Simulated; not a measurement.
# Ca2CuO3, r2SCAN +U: a self-consistent calculation at fixed positions

Program: an electronic-structure code (development build), plane waves with its own PAW datasets. The cell is strained, with displaced atoms. It was generated, and needn't be a real material.

## Input

Lengths are in Å, energies in eV and positions fractional. Keys for the starting density, mixing and convergence are left out.

```yaml
crystal:
  lattice:
    - [0.015997, 0.00719, 3.199122]
    - [0.00304, -3.691765, -0.008337]
    - [5.941064, 1.837365, -1.565354]
  atoms:
    - { symbol: Ca, position: [0.702899, 0.132665, 0.306611] }
    - { symbol: Ca, position: [0.366785, 0.860247, 0.669822] }
    - { symbol: Cu, position: [0.009459, 0.486341, 0.01378] }
    - { symbol: O, position: [0.891766, 0.277389, 0.662292] }
    - { symbol: O, position: [0.21978, 0.664459, 0.352212] }
    - { symbol: O, position: [0.987539, 0.027016, 0.966257] }
kpoints:
  mp_grid: { grid: [6, 5, 3], shift: [0.5, 0.5, 0.0] }
magnetization:
  spin_polarized: true
scf:
  occupations: { method: fermi_dirac }
hamiltonian:
  pseudopotentials: { kind: paw }
  xc: r2scan
  hubbard:
    projectors: all-electron-ortho-atomic
    sites: [{ species: Cu, l: d, u_eff: 1.04 }]
basis:
  ecutwfc: 500
```

## Result

- Free energy: -11984.3796 eV per cell, -1997.3966 eV per atom (its zero depends on the PAW datasets)
- Energy extrapolated to zero smearing: -11984.3741 eV per cell
- Valence electrons: 57
- k-points at the start of the run: 45
- Spin: collinear
- Total spin moment of the cell: about 1.0 μB

Electrons near each atom are the smooth valence density's integral over a sphere (radii in Å: Ca 1.40, Cu 1.40, O 0.95). The spheres may overlap, only waves up to 11 Å⁻¹ are summed, and the values aren't ionic charges. The spin moments are the program's own, from other spheres that don't overlap.

| Atom | Electrons | Spin moment, μB |
|---|---|---|
| Ca 1 | 8.73 | 0.00 |
| Ca 2 | 9.17 | 0.01 |
| Cu 3 | 19.62 | 0.54 |
| O 4 | 5.74 | 0.15 |
| O 5 | 5.79 | 0.11 |
| O 6 | 5.88 | 0.13 |

Eigenvalues of the Hubbard occupation matrices (spin up; spin down):

- Cu 3 3d: 0.96 0.99 0.99 0.99 1.00; 0.49 0.96 0.99 0.99 1.00

Long-wave Fourier components of the smooth valence density, as its integral over the cell times exp(-iG·r), in electrons:

| h k l | d, Å | Re | Im |
|---|---|---|---|
| 0 0 1 | 5.950 | 9.62 | -0.44 |
| 0 1 0 | 3.528 | -5.40 | -2.58 |
| 0 1 -1 | 3.524 | -10.9 | -6.14 |
| 1 0 0 | 3.097 | 18.1 | -0.93 |
| 1 0 -1 | 3.082 | 16.4 | 0.61 |
| 0 0 2 | 2.975 | 7.68 | -1.51 |
| 0 1 1 | 2.705 | -11.2 | 0.40 |
| 0 1 -2 | 2.700 | -11.8 | -2.35 |
| 1 0 1 | 2.502 | 19.0 | 0.85 |
| 1 0 -2 | 2.478 | 17.9 | -1.12 |
| 1 -1 0 | 2.423 | -24.5 | 8.83 |
| 1 1 -1 | 2.412 | -25.6 | 0.81 |
| 1 -1 1 | 2.249 | -1.56 | 2.01 |
| 1 1 0 | 2.242 | -1.67 | -1.92 |

This state isn't known to be the ground state.
